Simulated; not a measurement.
# Li5S2Ga2Ru, r2SCAN: a self-consistent calculation at fixed positions

Program: an electronic-structure code (development build), plane waves with its own PAW datasets. The cell is a stack of two films. It was generated, and needn't be a real material.

## Input

Lengths are in Å, energies in eV and positions fractional. Keys for the starting density, mixing and convergence are left out.

```yaml
crystal:
  lattice:
    - [4.109334, -0.028474, 0.047441]
    - [2.079326, -3.559692, 0.021835]
    - [0.121674, 0.005584, 10.715536]
  atoms:
    - { symbol: Li, position: [0.710369, 0.904217, 0.201138] }
    - { symbol: Li, position: [0.035224, 0.222716, 0.50494] }
    - { symbol: Li, position: [0.084508, 0.241273, 0.077085] }
    - { symbol: Li, position: [0.343917, 0.574437, 0.36642] }
    - { symbol: S, position: [0.355467, 0.567882, 0.149061] }
    - { symbol: S, position: [0.72538, 0.935896, 0.450693] }
    - { symbol: Ga, position: [0.686065, 0.378617, 0.660285] }
    - { symbol: Ga, position: [0.389999, 0.033521, 0.816236] }
    - { symbol: Li, position: [0.064476, 0.69078, 0.718873] }
    - { symbol: Ru, position: [0.703238, 0.365561, 0.907007] }
kpoints:
  mp_grid: { grid: [5, 5, 2], shift: [0.0, 0.0, 0.5] }
magnetization:
  spin_polarized: false
scf:
  occupations: { method: gaussian, width: 0.0504 }
  lower_state_search: "off"
hamiltonian:
  pseudopotentials: { kind: paw }
  xc: r2scan
basis:
  ecutwfc: 500
```

## Result

- Free energy: -16313.3515 eV per cell, -1631.3351 eV per atom (its zero depends on the PAW datasets)
- Energy extrapolated to zero smearing: -16313.3487 eV per cell
- Valence electrons: 69
- k-points at the start of the run: 25
- Spin: not polarised

Electrons near each atom are the smooth valence density's integral over a sphere (radii in Å: Li 1.40, S 1.32, Ga 1.40, Ru 1.40). The spheres may overlap, only waves up to 11 Å⁻¹ are summed, and the values aren't ionic charges.

| Atom | Electrons |
|---|---|
| Li 1 | 2.89 |
| Li 2 | 3.30 |
| Li 3 | 3.07 |
| Li 4 | 2.94 |
| S 5 | 5.42 |
| S 6 | 5.38 |
| Ga 7 | 12.10 |
| Ga 8 | 12.18 |
| Li 9 | 3.10 |
| Ru 10 | 15.08 |

Long-wave Fourier components of the smooth valence density, as its integral over the cell times exp(-iG·r), in electrons:

| h k l | d, Å | Re | Im |
|---|---|---|---|
| 0 0 1 | 10.713 | 7.22 | 21.0 |
| 0 0 2 | 5.357 | -5.51 | 6.88 |
| 1 1 0 | 3.576 | 11.0 | -8.09 |
| 0 0 3 | 3.571 | -7.77 | 1.71 |
| 0 1 0 | 3.545 | -5.27 | -14.5 |
| 1 0 0 | 3.533 | -13.2 | 12.0 |
| 1 1 1 | 3.412 | 12.2 | -1.59 |
| 1 0 1 | 3.376 | -12.1 | -9.55 |
| 1 1 -1 | 3.373 | -10.4 | -9.25 |
| 0 1 -1 | 3.367 | -13.8 | -3.94 |
| 0 1 1 | 3.364 | 11.1 | -5.46 |
| 1 0 -1 | 3.336 | 3.26 | 5.65 |
| 1 1 2 | 3.001 | 6.07 | -6.74 |
| 1 0 2 | 2.978 | 8.16 | -0.93 |

This state isn't known to be the ground state.
